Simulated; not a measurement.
# Ca2IrPd, PBE: a self-consistent calculation at fixed positions

Program: an electronic-structure code (development build), plane waves with its own PAW datasets. The cell is a known structure type with other elements put in, then strained and with its atoms displaced. It was generated, and needn't be a real material.

## Input

Lengths are in Å, energies in eV and positions fractional. Keys for the starting density, mixing and convergence are left out.

```yaml
crystal:
  lattice:
    - [-0.015959, 3.588973, 3.577107]
    - [3.553213, -0.010339, 3.571487]
    - [3.563803, 3.593944, -0.020929]
  atoms:
    - { symbol: Ca, position: [0.723117, 0.714474, 0.795768] }
    - { symbol: Ca, position: [0.211179, 0.252786, 0.28249] }
    - { symbol: Ir, position: [0.547499, 0.463623, 0.513876] }
    - { symbol: Pd, position: [0.010245, 0.016784, 0.955462] }
kpoints:
  mp_grid: { grid: [4, 4, 4], shift: [0.0, 0.0, 0.5] }
magnetization:
  spin_polarized: false
scf:
  occupations: { method: fermi_dirac }
  lower_state_search: "off"
hamiltonian:
  pseudopotentials: { kind: paw }
  xc: pbe
basis:
  ecutwfc: 420
```

## Result

- Free energy: -22542.8298 eV per cell, -5635.7074 eV per atom (its zero depends on the PAW datasets)
- Energy extrapolated to zero smearing: -22542.7789 eV per cell
- Valence electrons: 55
- k-points at the start of the run: 32
- Spin: not polarised

Electrons near each atom are the smooth valence density's integral over a sphere (radii in Å: Ca 1.40, Ir 1.40, Pd 1.40). The spheres may overlap, only waves up to 11 Å⁻¹ are summed, and the values aren't ionic charges.

| Atom | Electrons |
|---|---|
| Ca 1 | 8.55 |
| Ca 2 | 8.57 |
| Ir 3 | 15.77 |
| Pd 4 | 17.15 |

Long-wave Fourier components of the smooth valence density, as its integral over the cell times exp(-iG·r), in electrons:

| h k l | d, Å | Re | Im |
|---|---|---|---|
| 0 0 1 | 4.151 | 1.48 | 4.92 |
| 1 0 0 | 4.143 | 2.49 | 2.99 |
| 0 1 0 | 4.134 | 0.01 | -4.59 |
| 1 1 1 | 4.119 | 2.08 | 3.62 |
| 1 0 1 | 3.597 | 10.9 | -1.08 |
| 1 1 0 | 3.585 | 12.4 | -7.02 |
| 0 1 1 | 3.566 | 11.8 | 5.78 |
| 0 1 -1 | 2.544 | 26.1 | 2.04 |
| 1 0 -1 | 2.538 | 26.1 | -0.94 |
| 1 -1 0 | 2.534 | 26.5 | -2.77 |
| 2 1 1 | 2.534 | 26.6 | -0.63 |
| 1 1 2 | 2.530 | 26.6 | 0.07 |
| 1 2 1 | 2.519 | 27.4 | 2.17 |
| 1 0 2 | 2.170 | 0.57 | 7.23 |

This state isn't known to be the ground state.
